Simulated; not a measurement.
# CuF6Sn, a composed functional: a self-consistent calculation at fixed positions

Program: an electronic-structure code (development build), plane waves with its own PAW datasets. The cell is a crystal's, with a point defect. It was generated, and needn't be a real material.

## Input

Lengths are in Å, energies in eV and positions fractional. Keys for the starting density, mixing and convergence are left out.

```yaml
crystal:
  lattice:
    - [2.642616, 4.407991, 0.018574]
    - [-2.372608, 4.252102, -0.060083]
    - [-2.392569, 1.344061, 4.668423]
  atoms:
    - { symbol: Cu, position: [0.538676, 0.990662, 0.524234] }
    - { symbol: F, position: [0.966054, 0.962681, 0.972587] }
    - { symbol: F, position: [0.45095, 0.523799, 0.277109] }
    - { symbol: Sn, position: [0.066581, 0.104649, 0.266612] }
    - { symbol: F, position: [0.822774, 0.761758, 0.256862] }
    - { symbol: F, position: [0.599218, 0.373049, 0.771102] }
    - { symbol: F, position: [0.982324, 0.868437, 0.746904] }
    - { symbol: F, position: [0.196966, 0.212111, 0.722345] }
kpoints:
  mp_grid: { grid: [4, 5, 4], shift: [0.5, 0.5, 0.5] }
magnetization:
  spin_polarized: false
scf:
  occupations: { method: fermi_dirac }
  lower_state_search: "off"
hamiltonian:
  pseudopotentials: { kind: paw }
  xc: { exchange: { rpbe: 0.89, b88: 0.11 }, correlation: pbesol }
basis:
  ecutwfc: 420
```

## Result

- Free energy: -17537.3951 eV per cell, -2192.1744 eV per atom (its zero depends on the PAW datasets)
- Energy extrapolated to zero smearing: -17537.2878 eV per cell
- Valence electrons: 75
- k-points at the start of the run: 40
- Spin: not polarised

Electrons near each atom are the smooth valence density's integral over a sphere (radii in Å: Cu 1.40, F 0.96, Sn 1.40). The spheres may overlap, only waves up to 11 Å⁻¹ are summed, and the values aren't ionic charges.

| Atom | Electrons |
|---|---|
| Cu 1 | 18.13 |
| F 2 | 6.71 |
| F 3 | 6.63 |
| Sn 4 | 11.89 |
| F 5 | 6.61 |
| F 6 | 6.57 |
| F 7 | 6.68 |
| F 8 | 6.62 |

Long-wave Fourier components of the smooth valence density, as its integral over the cell times exp(-iG·r), in electrons:

| h k l | d, Å | Re | Im |
|---|---|---|---|
| 0 0 1 | 4.713 | -13.3 | -0.75 |
| 1 0 0 | 4.276 | -0.98 | 3.01 |
| 1 1 0 | 4.147 | -0.57 | 3.44 |
| 0 1 1 | 4.009 | -4.20 | 3.51 |
| 1 0 -1 | 3.732 | 18.8 | 3.27 |
| 0 1 0 | 3.674 | 24.1 | -2.45 |
| 1 1 1 | 3.671 | 13.1 | -1.30 |
| 1 0 1 | 2.799 | 18.0 | -3.53 |
| 1 1 -1 | 2.751 | 24.4 | 2.32 |
| 0 1 2 | 2.669 | 14.8 | 0.47 |
| 2 1 0 | 2.568 | 1.95 | -5.09 |
| 1 -1 -1 | 2.503 | 5.91 | 2.47 |
| 1 2 1 | 2.433 | 2.43 | 1.15 |
| 0 1 -1 | 2.384 | -14.4 | -1.90 |

This state isn't known to be the ground state.
